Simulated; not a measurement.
# Ru2, HSE06: a self-consistent calculation at fixed positions

Program: an electronic-structure code (development build), plane waves with its own PAW datasets. The cell is strained, with displaced atoms. It was generated, and needn't be a real material.

## Input

Lengths are in Å, energies in eV and positions fractional. Keys for the starting density, mixing and convergence are left out.

```yaml
crystal:
  lattice:
    - [1.345128, 2.290118, 0.037387]
    - [-1.260502, 2.241259, 0.017555]
    - [0.031383, 0.050197, 4.18874]
  atoms:
    - { symbol: Ru, position: [0.395446, 0.201567, 0.262731] }
    - { symbol: Ru, position: [0.762892, 0.61483, 0.792767] }
kpoints:
  mp_grid: { grid: [5, 6, 3], shift: [0, 0, 0] }
magnetization:
  spin_polarized: false
scf:
  occupations: { method: fermi_dirac }
hamiltonian:
  pseudopotentials: { kind: paw }
  xc: hse06
basis:
  ecutwfc: 420
```

## Result

The hybrid ran on the mesh above. Its free energy and density were then corrected to a 8×8×4 mesh, by adding the change that a PBE run showed between the two meshes.

- Free energy: -11759.9620 eV per cell, -5879.9810 eV per atom (its zero depends on the PAW datasets)
- Valence electrons: 32
- k-points at the start of the run: 46
- Spin: not polarised

Electrons near each atom are the smooth valence density's integral over a sphere (radii in Å: Ru 1.40). The spheres may overlap, only waves up to 11 Å⁻¹ are summed, and the values aren't ionic charges.

| Atom | Electrons |
|---|---|
| Ru 1 | 15.85 |
| Ru 2 | 15.86 |

Long-wave Fourier components of the smooth valence density, as its integral over the cell times exp(-iG·r), in electrons:

| h k l | d, Å | Re | Im |
|---|---|---|---|
| 0 0 1 | 4.188 | 2.27 | -0.40 |
| 1 0 0 | 2.295 | -5.03 | 2.73 |
| 1 1 0 | 2.264 | -10.7 | -0.85 |
| 0 1 0 | 2.222 | -3.03 | -1.97 |
| 0 0 2 | 2.094 | -11.4 | 4.14 |
| 1 0 1 | 2.034 | -8.74 | 6.95 |
| 1 1 1 | 2.012 | 6.43 | -0.61 |
| 1 0 -1 | 1.992 | 9.37 | -3.14 |
| 1 1 -1 | 1.972 | -7.65 | -1.98 |
| 0 1 -1 | 1.963 | 7.54 | 7.04 |
| 0 1 1 | 1.962 | -10.0 | -4.26 |
| 1 0 2 | 1.566 | 1.03 | -1.17 |
| 1 1 2 | 1.556 | 5.74 | -1.58 |
| 1 0 -2 | 1.528 | 3.65 | -0.55 |

This state isn't known to be the ground state.
